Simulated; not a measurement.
# Pb2Pd2O4, a composed functional: a self-consistent calculation at fixed positions

Program: an electronic-structure code (development build), plane waves with its own PAW datasets. The cell is disordered. It was generated, and needn't be a real material.

## Input

Lengths are in Å, energies in eV and positions fractional. Keys for the starting density, mixing and convergence are left out.

```yaml
crystal:
  lattice:
    - [6.015412, 0.186821, 0.18028]
    - [0.132976, 4.79297, -0.587429]
    - [0.209437, 0.235742, 4.558905]
  atoms:
    - { symbol: Pb, position: [0.779197, 0.324054, 0.643365] }
    - { symbol: Pb, position: [0.897162, 0.789529, 0.251699] }
    - { symbol: Pd, position: [0.27835, 0.056366, 0.522471] }
    - { symbol: Pd, position: [0.323758, 0.553151, 0.922259] }
    - { symbol: O, position: [0.618027, 0.305993, 0.159219] }
    - { symbol: O, position: [0.051294, 0.189781, 0.000961] }
    - { symbol: O, position: [0.734013, 0.835741, 0.772301] }
    - { symbol: O, position: [0.423726, 0.034433, 0.005944] }
kpoints:
  mp_grid: { grid: [3, 4, 4], shift: [0.5, 0.5, 0.0] }
magnetization:
  spin_polarized: false
scf:
  occupations: { method: fermi_dirac }
  lower_state_search: "off"
hamiltonian:
  pseudopotentials: { kind: paw }
  xc: { exchange: r2scan, correlation: pbesol }
basis:
  ecutwfc: 500
```

## Result

- Free energy: -40125.8382 eV per cell, -5015.7298 eV per atom (its zero depends on the PAW datasets)
- Energy extrapolated to zero smearing: -40125.7135 eV per cell
- Valence electrons: 88
- k-points at the start of the run: 24
- Spin: not polarised

Electrons near each atom are the smooth valence density's integral over a sphere (radii in Å: Pb 1.40, Pd 1.40, O 0.95). The spheres may overlap, only waves up to 11 Å⁻¹ are summed, and the values aren't ionic charges.

| Atom | Electrons |
|---|---|
| Pb 1 | 11.87 |
| Pb 2 | 11.84 |
| Pd 3 | 16.91 |
| Pd 4 | 16.92 |
| O 5 | 5.44 |
| O 6 | 5.45 |
| O 7 | 5.51 |
| O 8 | 5.31 |

Long-wave Fourier components of the smooth valence density, as the integral over the cell of the density times exp(-iG·r), in electrons:

| h k l | d, Å | Re | Im |
|---|---|---|---|
| 1 0 0 | 5.992 | -2.92 | -6.64 |
| 0 1 0 | 4.810 | 5.87 | -6.04 |
| 0 0 1 | 4.544 | 6.15 | 7.37 |
| 1 1 0 | 3.867 | 2.09 | -1.23 |
| 1 0 1 | 3.771 | -1.93 | -10.8 |
| 1 -1 0 | 3.645 | 4.09 | -8.74 |
| 1 0 -1 | 3.487 | -9.01 | 1.85 |
| 0 1 -1 | 3.431 | -19.1 | 10.6 |
| 0 1 1 | 3.188 | -9.52 | 0.09 |
| 1 -1 1 | 3.002 | -10.3 | 16.5 |
| 2 0 0 | 2.996 | -20.8 | 18.8 |
| 1 1 -1 | 2.954 | -0.47 | 12.1 |
| 1 1 1 | 2.935 | 14.6 | 18.6 |
| 1 -1 -1 | 2.708 | 14.4 | 24.5 |

This state isn't known to be the ground state.
